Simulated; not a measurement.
# Cl4Cs2Pd, r2SCAN: a self-consistent calculation at fixed positions

Program: an electronic-structure code (development build), plane waves with its own PAW datasets. The cell is a known structure type with other elements put in, at an estimated volume. It was generated, and needn't be a real material.

## Input

Lengths are in Å, energies in eV and positions fractional. Keys for the starting density, mixing and convergence are left out.

```yaml
crystal:
  lattice:
    - [7.207652, 0.0, 0.0]
    - [0.0, 7.207652, 0.0]
    - [0.0, 0.0, 4.185237]
  atoms:
    - { symbol: Cl, position: [0.23214, 0.23214, 0.0] }
    - { symbol: Cl, position: [0.76786, 0.23214, 0.0] }
    - { symbol: Cl, position: [0.76786, 0.76786, 0.0] }
    - { symbol: Cl, position: [0.23214, 0.76786, 0.0] }
    - { symbol: Cs, position: [0.0, 0.5, 0.5] }
    - { symbol: Cs, position: [0.5, 0.0, 0.5] }
    - { symbol: Pd, position: [0.0, 0.0, 0.0] }
kpoints:
  mp_grid: { grid: [3, 3, 4], shift: [0.5, 0.5, 0.5] }
magnetization:
  spin_polarized: false
scf:
  occupations: { method: fermi_dirac }
  lower_state_search: "off"
hamiltonian:
  pseudopotentials: { kind: paw }
  xc: r2scan
basis:
  ecutwfc: 500
```

## Result

- Free energy: -22702.6871 eV per cell, -3243.2410 eV per atom (its zero depends on the PAW datasets)
- Energy extrapolated to zero smearing: -22702.6869 eV per cell
- Valence electrons: 64
- k-points at the start of the run: 6
- Spin: not polarised

Electrons near each atom are the smooth valence density's integral over a sphere (radii in Å: Cl 1.28, Cs 1.40, Pd 1.40). The spheres may overlap, only waves up to 11 Å⁻¹ are summed, and the values aren't ionic charges.

| Atom | Electrons |
|---|---|
| Cl 1 | 6.26 |
| Cl 2 | 6.26 |
| Cl 3 | 6.26 |
| Cl 4 | 6.26 |
| Cs 5 | 6.73 |
| Cs 6 | 6.73 |
| Pd 7 | 17.24 |

Long-wave Fourier components of the smooth valence density, as its integral over the cell times exp(-iG·r), in electrons:

| h k l | d, Å | Re | Im |
|---|---|---|---|
| 0 1 0 | 7.208 | 19.3 | 0.00 |
| 1 0 0 | 7.208 | 19.3 | 0.00 |
| 1 1 0 | 5.097 | 3.57 | 0.00 |
| 1 -1 0 | 5.097 | 3.57 | 0.00 |
| 0 0 1 | 4.185 | 24.0 | 0.00 |
| 0 1 1 | 3.619 | 15.0 | 0.00 |
| 0 1 -1 | 3.619 | 15.0 | 0.00 |
| 1 0 1 | 3.619 | 15.0 | 0.00 |
| 1 0 -1 | 3.619 | 15.0 | 0.00 |
| 0 2 0 | 3.604 | 4.17 | 0.00 |
| 2 0 0 | 3.604 | 4.17 | 0.00 |
| 1 1 1 | 3.234 | 19.2 | 0.00 |
| 1 1 -1 | 3.234 | 19.2 | 0.00 |
| 1 -1 1 | 3.234 | 19.2 | 0.00 |

This state isn't known to be the ground state.
